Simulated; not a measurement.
# K4Os2Br11, PBE: a self-consistent calculation at fixed positions

Program: an electronic-structure code (development build), plane waves with its own PAW datasets. The cell is a crystal's, with a point defect. It was generated, and needn't be a real material.

## Input

Lengths are in Å, energies in eV and positions fractional. Keys for the starting density, mixing and convergence are left out.

```yaml
crystal:
  lattice:
    - [-5.20284, 0.01663, 5.184529]
    - [5.172252, 0.027155, 5.15394]
    - [0.010524, 10.367273, 0.043785]
  atoms:
    - { symbol: K, position: [0.973562, 0.502348, 0.255223] }
    - { symbol: K, position: [0.498919, 0.992049, 0.751122] }
    - { symbol: K, position: [0.987123, 0.508644, 0.74771] }
    - { symbol: K, position: [0.504576, 0.008004, 0.258223] }
    - { symbol: Os, position: [0.008559, 0.990732, 0.990283] }
    - { symbol: Os, position: [0.502385, 0.499564, 0.501931] }
    - { symbol: Br, position: [0.255622, 0.730292, 0.503736] }
    - { symbol: Br, position: [0.762203, 0.241414, 0.003605] }
    - { symbol: Br, position: [0.98988, 0.003392, 0.240101] }
    - { symbol: Br, position: [0.503516, 0.491168, 0.745452] }
    - { symbol: Br, position: [0.224799, 0.772617, 0.001782] }
    - { symbol: Br, position: [0.747506, 0.236833, 0.508155] }
    - { symbol: Br, position: [0.505143, 0.479004, 0.260922] }
    - { symbol: Br, position: [0.237315, 0.241719, 0.997081] }
    - { symbol: Br, position: [0.736041, 0.748658, 0.497151] }
    - { symbol: Br, position: [0.239187, 0.260017, 0.487851] }
    - { symbol: Br, position: [0.752358, 0.764161, 0.999564] }
kpoints:
  mp_grid: { grid: [3, 3, 2], shift: [0.0, 0.5, 0.0] }
magnetization:
  spin_polarized: false
scf:
  occupations: { method: fermi_dirac }
  lower_state_search: "off"
hamiltonian:
  pseudopotentials: { kind: paw }
  xc: pbe
basis:
  ecutwfc: 420
```

## Result

- Free energy: -59548.5741 eV per cell, -3502.8573 eV per atom (its zero depends on the PAW datasets)
- Energy extrapolated to zero smearing: -59548.3128 eV per cell
- Valence electrons: 145
- k-points at the start of the run: 10
- Spin: not polarised

Electrons near each atom are the smooth valence density's integral over a sphere (radii in Å: K 1.40, Os 1.40, Br 1.40). The spheres may overlap, only waves up to 11 Å⁻¹ are summed, and the values aren't ionic charges.

| Atom | Electrons |
|---|---|
| K 1 | 7.79 |
| K 2 | 7.78 |
| K 3 | 7.78 |
| K 4 | 7.79 |
| Os 5 | 14.79 |
| Os 6 | 14.65 |
| Br 7 | 6.12 |
| Br 8 | 6.08 |
| Br 9 | 6.01 |
| Br 10 | 6.09 |
| Br 11 | 6.28 |
| Br 12 | 6.06 |
| Br 13 | 6.11 |
| Br 14 | 6.11 |
| Br 15 | 6.11 |
| Br 16 | 6.07 |
| Br 17 | 6.10 |

Long-wave Fourier components of the smooth valence density, as its integral over the cell times exp(-iG·r), in electrons:

| h k l | d, Å | Re | Im |
|---|---|---|---|
| 0 0 1 | 10.367 | -1.05 | -5.66 |
| 1 0 0 | 7.345 | -4.78 | 2.42 |
| 0 1 0 | 7.301 | -4.79 | -0.16 |
| 1 0 1 | 6.006 | 31.3 | -5.85 |
| 0 1 1 | 5.991 | 28.8 | -4.27 |
| 1 0 -1 | 5.980 | 29.3 | 4.22 |
| 0 1 -1 | 5.949 | 32.3 | 5.84 |
| 1 -1 0 | 5.188 | 13.6 | -2.60 |
| 0 0 2 | 5.184 | 24.0 | 2.16 |
| 1 1 0 | 5.169 | 13.4 | -0.03 |
| 1 -1 -1 | 4.643 | 1.32 | 1.09 |
| 1 1 1 | 4.642 | 1.07 | -3.85 |
| 1 -1 1 | 4.635 | -0.05 | -7.93 |
| 1 1 -1 | 4.610 | -0.07 | 3.06 |

This state isn't known to be the ground state.
